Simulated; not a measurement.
# Ag2Tb2, PBE +U: a self-consistent calculation at fixed positions

Program: an electronic-structure code (development build), plane waves with its own PAW datasets. The cell matches entry 1509554 of the Crystallography Open Database, at 0.969 times its volume per atom.

## Input

Lengths are in Å, energies in eV and positions fractional. Keys for the starting density, mixing and convergence are left out.

```yaml
crystal:
  lattice:
    - [3.57185831, 0.0, 3.57185831]
    - [0.0, 3.57185831, 0.0]
    - [3.57185831, 0.0, -3.57185831]
  atoms:
    - { symbol: Ag, position: [0.0, 0.0, 0.0] }
    - { symbol: Ag, position: [0.5, 0.0, 0.5] }
    - { symbol: Tb, position: [0.0, 0.5, 0.5], spin: 6.0 }
    - { symbol: Tb, position: [0.5, 0.5, 0.0], spin: -6.0 }
kpoints:
  mp_grid: { grid: [4, 5, 4], shift: [0.5, 0.0, 0.5] }
magnetization:
  spin_polarized: true
scf:
  occupations: { method: fermi_dirac }
hamiltonian:
  pseudopotentials: { kind: paw }
  xc: pbe
  hubbard:
    projectors: all-electron-ortho-atomic
    sites: [{ species: Tb, l: f, u_eff: 3.11 }]
basis:
  ecutwfc: 420
```

## Result

- Free energy: -35069.1933 eV per cell, -8767.2983 eV per atom (its zero depends on the PAW datasets)
- Energy extrapolated to zero smearing: -35069.1541 eV per cell
- Valence electrons: 76
- k-points at the start of the run: 40 (the crystal's symmetry wasn't imposed)
- Spin: collinear
- Total spin moment of the cell: about 0.0 μB

Electrons near each atom are the smooth valence density's integral over a sphere (radii in Å: Ag 1.40, Tb 1.40). The spheres may overlap, only waves up to 11 Å⁻¹ are summed, and the values aren't ionic charges. The spin moments are the program's own, from other spheres that don't overlap.

| Atom | Electrons | Spin moment, μB |
|---|---|---|
| Ag 1 | 18.19 | 0.00 |
| Ag 2 | 18.19 | 0.00 |
| Tb 3 | 16.71 | 6.11 |
| Tb 4 | 16.71 | -6.11 |

Long-wave Fourier components of the smooth valence density, as its integral over the cell times exp(-iG·r), in electrons:

| h k l | d, Å | Re | Im |
|---|---|---|---|
| 0 1 0 | 3.572 | 2.42 | 0.00 |
| 1 0 1 | 3.572 | 2.39 | 0.00 |
| 1 0 -1 | 3.572 | 2.39 | 0.00 |
| 0 0 2 | 2.526 | 41.5 | 0.00 |
| 1 1 1 | 2.526 | 41.5 | 0.00 |
| 1 1 -1 | 2.526 | 41.5 | 0.00 |
| 1 -1 1 | 2.526 | 41.5 | 0.00 |
| 1 -1 -1 | 2.526 | 41.5 | 0.00 |
| 2 0 0 | 2.526 | 41.5 | 0.00 |
| 0 1 2 | 2.062 | 1.26 | 0.00 |
| 0 1 -2 | 2.062 | 1.26 | 0.00 |
| 2 1 0 | 2.062 | 1.22 | 0.00 |
| 2 -1 0 | 2.062 | 1.22 | 0.00 |
| 0 2 0 | 1.786 | 26.8 | 0.00 |

This state isn't known to be the ground state. An open f shell has many self-consistent states, and a run often ends in a higher one.
